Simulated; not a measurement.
# H6Sr2SeTe, a composed functional: a self-consistent calculation at fixed positions

Program: an electronic-structure code (development build), plane waves with its own PAW datasets. The cell is a known structure type with other elements put in, at an estimated volume. It was generated, and needn't be a real material.

## Input

Lengths are in Å, energies in eV and positions fractional. Keys for the starting density, mixing and convergence are left out.

```yaml
crystal:
  lattice:
    - [0.0, 5.49873, 0.0]
    - [5.49873, 0.0, 0.0]
    - [2.749365, 2.749365, -4.28615]
  atoms:
    - { symbol: H, position: [0.206, 0.297, 0.0] }
    - { symbol: H, position: [0.297, 0.794, 0.0] }
    - { symbol: H, position: [0.794, 0.703, 0.0] }
    - { symbol: H, position: [0.703, 0.206, 0.0] }
    - { symbol: H, position: [0.28, 0.28, 0.44] }
    - { symbol: H, position: [0.72, 0.72, 0.56] }
    - { symbol: Sr, position: [0.75, 0.25, 0.5] }
    - { symbol: Sr, position: [0.25, 0.75, 0.5] }
    - { symbol: Se, position: [0.0, 0.0, 0.0] }
    - { symbol: Te, position: [0.5, 0.5, 0.0] }
kpoints:
  mp_grid: { grid: [4, 4, 4], shift: [0.0, 0.0, 0.0] }
magnetization:
  spin_polarized: false
scf:
  occupations: { method: cold, width: 0.0642 }
  lower_state_search: "off"
hamiltonian:
  pseudopotentials: { kind: paw }
  xc: { exchange: b88, correlation: pbe }
basis:
  ecutwfc: 420
```

## Result

- Free energy: -19688.9426 eV per cell, -1968.8943 eV per atom (its zero depends on the PAW datasets)
- Energy extrapolated to zero smearing: -19688.9425 eV per cell
- Valence electrons: 58
- k-points at the start of the run: 14
- Spin: not polarised

Electrons near each atom are the smooth valence density's integral over a sphere (radii in Å: H 0.66, Sr 1.40, Se 1.40, Te 1.40). The spheres may overlap, only waves up to 11 Å⁻¹ are summed, and the values aren't ionic charges.

| Atom | Electrons |
|---|---|
| H 1 | 0.64 |
| H 2 | 0.64 |
| H 3 | 0.64 |
| H 4 | 0.64 |
| H 5 | 0.65 |
| H 6 | 0.65 |
| Sr 7 | 8.07 |
| Sr 8 | 8.07 |
| Se 9 | 15.05 |
| Te 10 | 14.40 |

Long-wave Fourier components of the smooth valence density, as its integral over the cell times exp(-iG·r), in electrons:

| h k l | d, Å | Re | Im |
|---|---|---|---|
| 0 1 0 | 4.628 | 0.69 | 0.00 |
| 0 1 1 | 4.628 | 0.69 | 0.00 |
| 1 0 0 | 4.628 | 0.69 | 0.00 |
| 1 0 1 | 4.628 | 0.69 | 0.00 |
| 0 0 1 | 4.286 | 13.8 | 0.00 |
| 1 1 1 | 3.888 | 13.3 | 0.00 |
| 1 -1 0 | 3.888 | 13.3 | 0.00 |
| 1 1 0 | 2.880 | 26.9 | 0.00 |
| 1 1 2 | 2.880 | 26.9 | 0.00 |
| 1 -1 1 | 2.880 | 26.9 | 0.00 |
| 1 -1 -1 | 2.880 | 26.9 | 0.00 |
| 0 2 1 | 2.749 | 26.3 | 0.00 |
| 2 0 1 | 2.749 | 26.3 | 0.00 |
| 0 1 2 | 2.535 | 2.21 | 0.00 |

This state isn't known to be the ground state.
